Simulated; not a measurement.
# Mn2Ir2, r2SCAN: a self-consistent calculation at fixed positions

Program: an electronic-structure code (development build), plane waves with its own PAW datasets. The cell is strained, with displaced atoms. It was generated, and needn't be a real material.

## Input

Lengths are in Å, energies in eV and positions fractional. Keys for the starting density, mixing and convergence are left out.

```yaml
crystal:
  lattice:
    - [3.825791, 0.002107, -0.00046]
    - [0.002107, 3.803827, -0.038073]
    - [-0.000435, -0.035979, 3.481799]
  atoms:
    - { symbol: Mn, position: [0.994865, 0.501001, 0.49321] }
    - { symbol: Mn, position: [0.516491, 0.007563, 0.492846] }
    - { symbol: Ir, position: [0.984359, 0.002877, 0.996348] }
    - { symbol: Ir, position: [0.497917, 0.498203, 0.010011] }
kpoints:
  mp_grid: { grid: [5, 5, 5], shift: [0.5, 0.0, 0.0] }
magnetization:
  spin_polarized: false
scf:
  occupations: { method: gaussian, width: 0.0775 }
  lower_state_search: "off"
hamiltonian:
  pseudopotentials: { kind: paw }
  xc: r2scan
basis:
  ecutwfc: 500
```

## Result

- Free energy: -31704.7205 eV per cell, -7926.1801 eV per atom (its zero depends on the PAW datasets)
- Energy extrapolated to zero smearing: -31704.7117 eV per cell
- Valence electrons: 64
- k-points at the start of the run: 63
- Spin: not polarised

Electrons near each atom are the smooth valence density's integral over a sphere (radii in Å: Mn 1.40, Ir 1.40). The spheres may overlap, only waves up to 11 Å⁻¹ are summed, and the values aren't ionic charges.

| Atom | Electrons |
|---|---|
| Mn 1 | 15.08 |
| Mn 2 | 15.10 |
| Ir 3 | 16.32 |
| Ir 4 | 16.32 |

Long-wave Fourier components of the smooth valence density, as its integral over the cell times exp(-iG·r), in electrons:

| h k l | d, Å | Re | Im |
|---|---|---|---|
| 1 0 0 | 3.826 | 0.00 | 2.65 |
| 0 1 0 | 3.803 | -0.02 | -0.85 |
| 0 0 1 | 3.481 | -0.07 | -1.46 |
| 1 1 0 | 2.699 | -1.55 | 2.16 |
| 1 -1 0 | 2.696 | -1.68 | 1.23 |
| 0 1 -1 | 2.594 | 0.05 | -0.57 |
| 1 0 -1 | 2.575 | -0.10 | -1.31 |
| 1 0 1 | 2.575 | -0.04 | 0.18 |
| 0 1 1 | 2.542 | 0.01 | 0.83 |
| 1 1 -1 | 2.148 | 28.6 | -0.77 |
| 1 -1 1 | 2.146 | 28.6 | 1.05 |
| 1 1 1 | 2.118 | 28.1 | 0.11 |
| 1 -1 -1 | 2.117 | 28.1 | 0.16 |
| 2 0 0 | 1.913 | 24.3 | 0.15 |

This state isn't known to be the ground state.
